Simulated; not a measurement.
# KCd4P3, PBE: a self-consistent calculation at fixed positions

Program: an electronic-structure code (development build), plane waves with its own PAW datasets. The cell matches entry 4326069 of the Crystallography Open Database, at 1.011 times its volume per atom.

## Input

Lengths are in Å, energies in eV and positions fractional. Keys for the starting density, mixing and convergence are left out.

```yaml
crystal:
  lattice:
    - [4.369499, 0.0, 0.0]
    - [-2.184749, 3.784102, 0.0]
    - [-2.184749, 1.261367, 11.837283]
  atoms:
    - { symbol: K, position: [0.5, 0.5, 0.5] }
    - { symbol: Cd, position: [0.09027, 0.90973, 0.27081] }
    - { symbol: Cd, position: [0.90973, 0.09027, 0.72919] }
    - { symbol: Cd, position: [0.30177, 0.69823, 0.90531] }
    - { symbol: Cd, position: [0.69823, 0.30177, 0.09469] }
    - { symbol: P, position: [0.22904, 0.77096, 0.68712] }
    - { symbol: P, position: [0.77096, 0.22904, 0.31288] }
    - { symbol: P, position: [0.0, 0.0, 0.0] }
kpoints:
  mp_grid: { grid: [5, 5, 2], shift: [0.5, 0.5, 0.5] }
magnetization:
  spin_polarized: false
scf:
  occupations: { method: fermi_dirac }
  lower_state_search: "off"
hamiltonian:
  pseudopotentials: { kind: paw }
  xc: pbe
basis:
  ecutwfc: 420
```

## Result

- Free energy: -36824.3849 eV per cell, -4603.0481 eV per atom (its zero depends on the PAW datasets)
- Energy extrapolated to zero smearing: -36824.3834 eV per cell
- Valence electrons: 104
- k-points at the start of the run: 15
- Spin: not polarised

Electrons near each atom are the smooth valence density's integral over a sphere (radii in Å: K 1.40, Cd 1.40, P 1.39). The spheres may overlap, only waves up to 11 Å⁻¹ are summed, and the values aren't ionic charges.

| Atom | Electrons |
|---|---|
| K 1 | 7.85 |
| Cd 2 | 18.79 |
| Cd 3 | 18.79 |
| Cd 4 | 18.72 |
| Cd 5 | 18.72 |
| P 6 | 4.51 |
| P 7 | 4.51 |
| P 8 | 4.40 |

Long-wave Fourier components of the smooth valence density, as its integral over the cell times exp(-iG·r), in electrons:

| h k l | d, Å | Re | Im |
|---|---|---|---|
| 0 0 1 | 11.837 | 19.6 | 0.00 |
| 0 0 2 | 5.919 | -15.4 | 0.00 |
| 0 0 3 | 3.946 | 7.38 | 0.00 |
| 1 0 0 | 3.763 | 13.4 | 0.00 |
| 1 -1 -1 | 3.763 | 13.4 | 0.00 |
| 0 1 0 | 3.763 | 13.4 | 0.00 |
| 1 -1 0 | 3.701 | -7.84 | 0.00 |
| 1 0 -1 | 3.701 | -7.84 | 0.00 |
| 0 1 1 | 3.701 | -7.84 | 0.00 |
| 0 1 -1 | 3.481 | 1.21 | 0.00 |
| 1 -1 -2 | 3.481 | 1.21 | 0.00 |
| 1 0 1 | 3.481 | 1.21 | 0.00 |
| 1 -1 1 | 3.340 | -56.6 | 0.00 |
| 0 1 2 | 3.340 | -56.6 | 0.00 |

This state isn't known to be the ground state.
